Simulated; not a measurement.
# K2PdO3, PBE: a self-consistent calculation at fixed positions

Program: an electronic-structure code (development build), plane waves with its own PAW datasets. The cell is a known structure type with other elements put in, then strained and with its atoms displaced. It was generated, and needn't be a real material.

## Input

Lengths are in Å, energies in eV and positions fractional. Keys for the starting density, mixing and convergence are left out.

```yaml
crystal:
  lattice:
    - [-0.026406, 0.007479, 3.956278]
    - [0.032441, -3.951982, -0.007954]
    - [6.496745, 1.919237, -2.020056]
  atoms:
    - { symbol: K, position: [0.324134, 0.352871, 0.703251] }
    - { symbol: K, position: [0.644871, 0.629806, 0.280227] }
    - { symbol: Pd, position: [0.932245, 0.966842, 0.987204] }
    - { symbol: O, position: [0.006177, 0.531985, 0.019136] }
    - { symbol: O, position: [0.158436, 0.178462, 0.334975] }
    - { symbol: O, position: [0.856144, 0.858429, 0.676322] }
kpoints:
  mp_grid: { grid: [5, 5, 3], shift: [0.5, 0.5, 0.0] }
magnetization:
  spin_polarized: false
scf:
  occupations: { method: fermi_dirac }
  lower_state_search: "off"
hamiltonian:
  pseudopotentials: { kind: paw }
  xc: pbe
basis:
  ecutwfc: 420
```

## Result

- Free energy: -11746.9720 eV per cell, -1957.8287 eV per atom (its zero depends on the PAW datasets)
- Energy extrapolated to zero smearing: -11746.8320 eV per cell
- Valence electrons: 54
- k-points at the start of the run: 38
- Spin: not polarised

Electrons near each atom are the smooth valence density's integral over a sphere (radii in Å: K 1.40, Pd 1.40, O 0.95). The spheres may overlap, only waves up to 11 Å⁻¹ are summed, and the values aren't ionic charges.

| Atom | Electrons |
|---|---|
| K 1 | 7.93 |
| K 2 | 7.92 |
| Pd 3 | 17.49 |
| O 4 | 5.63 |
| O 5 | 5.41 |
| O 6 | 5.45 |

Long-wave Fourier components of the smooth valence density, as its integral over the cell times exp(-iG·r), in electrons:

| h k l | d, Å | Re | Im |
|---|---|---|---|
| 0 0 1 | 6.499 | 12.5 | 0.58 |
| 1 0 -1 | 3.799 | 13.5 | 4.51 |
| 0 1 0 | 3.798 | 5.70 | 2.74 |
| 1 0 0 | 3.770 | 16.5 | 4.37 |
| 0 1 -1 | 3.764 | 5.98 | 1.69 |
| 0 0 2 | 3.249 | 1.82 | 0.23 |
| 0 1 1 | 2.944 | 6.91 | 6.93 |
| 1 0 -2 | 2.942 | 15.0 | 3.56 |
| 1 0 1 | 2.902 | 14.6 | 6.79 |
| 0 1 -2 | 2.896 | 7.26 | 0.31 |
| 1 -1 0 | 2.801 | 24.2 | 2.67 |
| 1 1 -1 | 2.791 | 22.7 | 6.08 |
| 1 -1 -1 | 2.592 | 1.16 | -0.17 |
| 1 1 0 | 2.566 | -1.25 | 6.97 |

This state isn't known to be the ground state.
